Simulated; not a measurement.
# Ti5Sm, PBE: a self-consistent calculation at fixed positions

Program: an electronic-structure code (development build), plane waves with its own PAW datasets. The cell is a known structure type with other elements put in, at an estimated volume. It was generated, and needn't be a real material.

## Input

Lengths are in Å, energies in eV and positions fractional. Keys for the starting density, mixing and convergence are left out.

```yaml
crystal:
  lattice:
    - [5.24289762, 0.0, 0.0]
    - [-2.62144881, 4.54048641, 0.0]
    - [0.0, 0.0, 4.29003329]
  atoms:
    - { symbol: Ti, position: [0.5, 0.0, 0.5], spin: 1.0 }
    - { symbol: Ti, position: [0.5, 0.5, 0.5], spin: -1.0 }
    - { symbol: Ti, position: [0.0, 0.5, 0.5], spin: 1.0 }
    - { symbol: Ti, position: [0.3333, 0.6667, 0.0], spin: -1.0 }
    - { symbol: Ti, position: [0.6666, 0.3333, 0.0], spin: 1.0 }
    - { symbol: Sm, position: [0.0, 0.0, 0.0], spin: -5.0 }
kpoints:
  mp_grid: { grid: [4, 4, 4], shift: [0.0, 0.0, 0.0] }
magnetization:
  spin_polarized: true
scf:
  occupations: { method: fermi_dirac }
hamiltonian:
  pseudopotentials: { kind: paw }
  xc: pbe
basis:
  ecutwfc: 420
```

## Result

- Free energy: -20739.5080 eV per cell, -3456.5847 eV per atom (its zero depends on the PAW datasets)
- Energy extrapolated to zero smearing: -20739.2666 eV per cell
- Valence electrons: 76
- k-points at the start of the run: 30
- Spin: collinear
- Total spin moment of the cell: about -5.7 μB

Electrons near each atom are the smooth valence density's integral over a sphere (radii in Å: Ti 1.40, Sm 1.40). The spheres may overlap, only waves up to 11 Å⁻¹ are summed, and the values aren't ionic charges. The spin moments are the program's own, from other spheres that don't overlap.

| Atom | Electrons | Spin moment, μB |
|---|---|---|
| Ti 1 | 11.36 | 0.05 |
| Ti 2 | 11.36 | 0.05 |
| Ti 3 | 11.36 | 0.05 |
| Ti 4 | 11.33 | 0.02 |
| Ti 5 | 11.33 | 0.02 |
| Sm 6 | 13.95 | -5.49 |

Long-wave Fourier components of the smooth valence density, as its integral over the cell times exp(-iG·r), in electrons:

| h k l | d, Å | Re | Im |
|---|---|---|---|
| 0 1 0 | 4.540 | -7.07 | 0.00 |
| 1 0 0 | 4.540 | -7.08 | 0.00 |
| 1 -1 0 | 4.540 | -7.08 | 0.00 |
| 0 0 1 | 4.290 | 2.31 | 0.00 |
| 0 1 1 | 3.118 | 9.10 | 0.00 |
| 0 1 -1 | 3.118 | 9.10 | 0.00 |
| 1 0 1 | 3.118 | 9.09 | 0.00 |
| 1 0 -1 | 3.118 | 9.09 | 0.00 |
| 1 -1 1 | 3.118 | 9.09 | 0.00 |
| 1 -1 -1 | 3.118 | 9.09 | 0.00 |
| 1 1 0 | 2.622 | 14.2 | 0.00 |
| 1 -2 0 | 2.622 | 14.2 | 0.00 |
| 2 -1 0 | 2.621 | 14.2 | 0.01 |
| 0 2 0 | 2.270 | 17.5 | 0.00 |

This state isn't known to be the ground state. An open f shell has many self-consistent states, and a run often ends in a higher one.
